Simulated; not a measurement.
# Rb2Bi2Mn2, HSE06: a self-consistent calculation at fixed positions

Program: an electronic-structure code (development build), plane waves with its own PAW datasets. The cell is a known structure type with other elements put in, then strained and with its atoms displaced. It was generated, and needn't be a real material.

## Input

Lengths are in Å, energies in eV and positions fractional. Keys for the starting density, mixing and convergence are left out.

```yaml
crystal:
  lattice:
    - [4.828242, -0.003042, -0.026821]
    - [-0.003042, 4.808579, 0.019727]
    - [-0.047053, 0.034608, 8.399181]
  atoms:
    - { symbol: Rb, position: [0.065306, 0.522015, 0.645234], spin: 0.0 }
    - { symbol: Rb, position: [0.495132, 0.021382, 0.329031], spin: 0.0 }
    - { symbol: Bi, position: [0.012064, 0.544065, 0.178884], spin: 0.0 }
    - { symbol: Bi, position: [0.500892, 0.944123, 0.818722], spin: 0.0 }
    - { symbol: Mn, position: [0.997537, 0.991481, 0.995932], spin: 4.5 }
    - { symbol: Mn, position: [0.514243, 0.492224, 0.997403], spin: 4.5 }
kpoints:
  mp_grid: { grid: [4, 4, 2], shift: [0, 0, 0] }
magnetization:
  spin_polarized: true
scf:
  occupations: { method: fermi_dirac, width: 0.0218 }
hamiltonian:
  pseudopotentials: { kind: paw }
  xc: hse06
basis:
  ecutwfc: 420
```

## Result

- Free energy: -39138.1769 eV per cell, -6523.0295 eV per atom (its zero depends on the PAW datasets)
- Energy extrapolated to zero smearing: -39138.1769 eV per cell
- Valence electrons: 78
- k-points at the start of the run: 20
- Spin: collinear
- Total spin moment of the cell: about 0.0 μB

Electrons near each atom are the smooth valence density's integral over a sphere (radii in Å: Rb 1.40, Bi 1.40, Mn 1.40). The spheres may overlap, only waves up to 11 Å⁻¹ are summed, and the values aren't ionic charges. The spin moments are the program's own, from other spheres that don't overlap.

| Atom | Electrons | Spin moment, μB |
|---|---|---|
| Rb 1 | 7.49 | 0.00 |
| Rb 2 | 7.49 | 0.00 |
| Bi 3 | 13.09 | 0.00 |
| Bi 4 | 13.10 | 0.00 |
| Mn 5 | 13.93 | 4.35 |
| Mn 6 | 13.93 | -4.35 |

Long-wave Fourier components of the smooth valence density, as its integral over the cell times exp(-iG·r), in electrons:

| h k l | d, Å | Re | Im |
|---|---|---|---|
| 0 0 1 | 8.399 | 31.4 | -0.02 |
| 1 0 0 | 4.828 | -0.51 | -2.20 |
| 0 1 0 | 4.809 | -0.26 | 7.22 |
| 1 0 -1 | 4.206 | -1.18 | 12.4 |
| 0 0 2 | 4.199 | 5.73 | 0.05 |
| 0 1 1 | 4.188 | -1.49 | 11.7 |
| 1 0 1 | 4.166 | 0.54 | -7.46 |
| 0 1 -1 | 4.158 | 2.53 | -6.18 |
| 1 -1 0 | 3.409 | -4.85 | -0.08 |
| 1 1 0 | 3.405 | -3.91 | 3.38 |
| 1 0 -2 | 3.186 | 3.84 | 22.5 |
| 0 1 2 | 3.176 | -0.70 | 17.4 |
| 1 -1 -1 | 3.174 | 24.9 | -2.95 |
| 1 1 -1 | 3.158 | 15.2 | -2.54 |

This state isn't known to be the ground state.
